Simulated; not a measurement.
# O6Cu3LuP2, r2SCAN: a self-consistent calculation at fixed positions

Program: an electronic-structure code (development build), plane waves with its own PAW datasets. The cell is a known structure type with other elements put in, at an estimated volume. It was generated, and needn't be a real material.

## Input

Lengths are in Å, energies in eV and positions fractional. Keys for the starting density, mixing and convergence are left out.

```yaml
crystal:
  lattice:
    - [3.497409, 0.0, 0.0]
    - [0.0, 3.497409, 0.0]
    - [0.0, 0.0, 10.784869]
  atoms:
    - { symbol: O, position: [0.0, 0.0, 0.1521] }
    - { symbol: O, position: [0.0, 0.0, 0.8479] }
    - { symbol: Cu, position: [0.0, 0.0, 0.3636] }
    - { symbol: Cu, position: [0.0, 0.0, 0.6364] }
    - { symbol: Lu, position: [0.5, 0.5, 0.5] }
    - { symbol: P, position: [0.5, 0.5, 0.1957] }
    - { symbol: P, position: [0.5, 0.5, 0.8043] }
    - { symbol: Cu, position: [0.0, 0.0, 0.0] }
    - { symbol: O, position: [0.0, 0.5, 0.3816] }
    - { symbol: O, position: [0.5, 0.0, 0.3816] }
    - { symbol: O, position: [0.0, 0.5, 0.6184] }
    - { symbol: O, position: [0.5, 0.0, 0.6184] }
kpoints:
  mp_grid: { grid: [5, 5, 2], shift: [0.5, 0.5, 0.5] }
magnetization:
  spin_polarized: false
scf:
  occupations: { method: fermi_dirac }
  lower_state_search: "off"
hamiltonian:
  pseudopotentials: { kind: paw }
  xc: r2scan
basis:
  ecutwfc: 500
```

## Result

- Free energy: -39555.8094 eV per cell, -3296.3175 eV per atom (its zero depends on the PAW datasets)
- Energy extrapolated to zero smearing: -39555.6806 eV per cell
- Valence electrons: 128
- k-points at the start of the run: 6
- Spin: not polarised

Electrons near each atom are the smooth valence density's integral over a sphere (radii in Å: O 0.95, Cu 1.40, Lu 1.40, P 1.39). The spheres may overlap, only waves up to 11 Å⁻¹ are summed, and the values aren't ionic charges.

| Atom | Electrons |
|---|---|
| O 1 | 5.67 |
| O 2 | 5.67 |
| Cu 3 | 20.77 |
| Cu 4 | 20.77 |
| Lu 5 | 23.61 |
| P 6 | 3.74 |
| P 7 | 3.74 |
| Cu 8 | 20.11 |
| O 9 | 5.94 |
| O 10 | 5.94 |
| O 11 | 5.94 |
| O 12 | 5.94 |

Long-wave Fourier components of the smooth valence density, as its integral over the cell times exp(-iG·r), in electrons:

| h k l | d, Å | Re | Im |
|---|---|---|---|
| 0 0 1 | 10.785 | -37.2 | 0.00 |
| 0 0 2 | 5.392 | 26.9 | 0.00 |
| 0 0 3 | 3.595 | 21.7 | 0.00 |
| 0 1 0 | 3.497 | 32.7 | 0.00 |
| 1 0 0 | 3.497 | 32.7 | 0.00 |
| 0 1 1 | 3.327 | 17.7 | 0.00 |
| 0 1 -1 | 3.327 | 17.7 | 0.00 |
| 1 0 1 | 3.327 | 17.7 | 0.00 |
| 1 0 -1 | 3.327 | 17.7 | 0.00 |
| 0 1 2 | 2.934 | -7.39 | 0.00 |
| 0 1 -2 | 2.934 | -7.39 | 0.00 |
| 1 0 2 | 2.934 | -7.39 | 0.00 |
| 1 0 -2 | 2.934 | -7.39 | 0.00 |
| 0 0 4 | 2.696 | -18.7 | 0.00 |

This state isn't known to be the ground state.
